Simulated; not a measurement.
# Ir4Hf4Si3Ge, r2SCAN: a self-consistent calculation at fixed positions

Program: an electronic-structure code (development build), plane waves with its own PAW datasets. The cell is a crystal's, with a point defect. It was generated, and needn't be a real material.

## Input

Lengths are in Å, energies in eV and positions fractional. Keys for the starting density, mixing and convergence are left out.

```yaml
crystal:
  lattice:
    - [6.615708, 0.116534, 0.019589]
    - [0.072008, 4.036069, -0.109118]
    - [0.021669, -0.195342, 7.133696]
  atoms:
    - { symbol: Ir, position: [0.373486, 0.21773, 0.444063] }
    - { symbol: Ir, position: [0.179116, 0.782348, 0.963738] }
    - { symbol: Ir, position: [0.834317, 0.286069, 0.095576] }
    - { symbol: Ir, position: [0.661545, 0.747934, 0.615219] }
    - { symbol: Hf, position: [0.007287, 0.248746, 0.701491] }
    - { symbol: Hf, position: [0.451805, 0.825315, 0.188093] }
    - { symbol: Hf, position: [0.506644, 0.273256, 0.819385] }
    - { symbol: Hf, position: [0.035175, 0.722645, 0.358441] }
    - { symbol: Si, position: [0.218322, 0.245298, 0.133185] }
    - { symbol: Ge, position: [0.262349, 0.726889, 0.62453] }
    - { symbol: Si, position: [0.735513, 0.196471, 0.372349] }
    - { symbol: Si, position: [0.806172, 0.730663, 0.86547] }
kpoints:
  mp_grid: { grid: [3, 5, 3], shift: [0.0, 0.0, 0.5] }
magnetization:
  spin_polarized: false
scf:
  occupations: { method: cold, width: 0.0967 }
  lower_state_search: "off"
hamiltonian:
  pseudopotentials: { kind: paw }
  xc: r2scan
basis:
  ecutwfc: 500
```

## Result

- Free energy: -116953.5542 eV per cell, -9746.1295 eV per atom (its zero depends on the PAW datasets)
- Energy extrapolated to zero smearing: -116953.5548 eV per cell
- Valence electrons: 198
- k-points at the start of the run: 23
- Spin: not polarised

Electrons near each atom are the smooth valence density's integral over a sphere (radii in Å: Ir 1.40, Hf 1.40, Si 1.40, Ge 1.40). The spheres may overlap, only waves up to 11 Å⁻¹ are summed, and the values aren't ionic charges.

| Atom | Electrons |
|---|---|
| Ir 1 | 16.50 |
| Ir 2 | 16.55 |
| Ir 3 | 16.31 |
| Ir 4 | 16.49 |
| Hf 5 | 24.13 |
| Hf 6 | 24.55 |
| Hf 7 | 24.07 |
| Hf 8 | 24.18 |
| Si 9 | 4.43 |
| Ge 10 | 13.79 |
| Si 11 | 4.14 |
| Si 12 | 4.49 |

Long-wave Fourier components of the smooth valence density, as its integral over the cell times exp(-iG·r), in electrons:

| h k l | d, Å | Re | Im |
|---|---|---|---|
| 0 0 1 | 7.126 | -8.50 | 10.2 |
| 1 0 0 | 6.612 | -3.47 | -20.6 |
| 1 0 1 | 4.865 | -14.2 | 5.51 |
| 1 0 -1 | 4.829 | -4.88 | 6.50 |
| 0 1 0 | 4.030 | 3.97 | 7.17 |
| 0 1 -1 | 3.593 | -31.9 | -1.79 |
| 0 0 2 | 3.563 | -21.6 | -9.80 |
| 1 1 0 | 3.497 | 9.56 | -3.82 |
| 0 1 1 | 3.428 | 37.1 | -18.6 |
| 1 -1 0 | 3.388 | -30.0 | -8.69 |
| 2 0 0 | 3.306 | 37.4 | 3.30 |
| 1 1 -1 | 3.195 | 22.6 | -16.7 |
| 1 0 2 | 3.146 | 16.9 | -1.48 |
| 1 0 -2 | 3.127 | -6.51 | -9.01 |

This state isn't known to be the ground state.
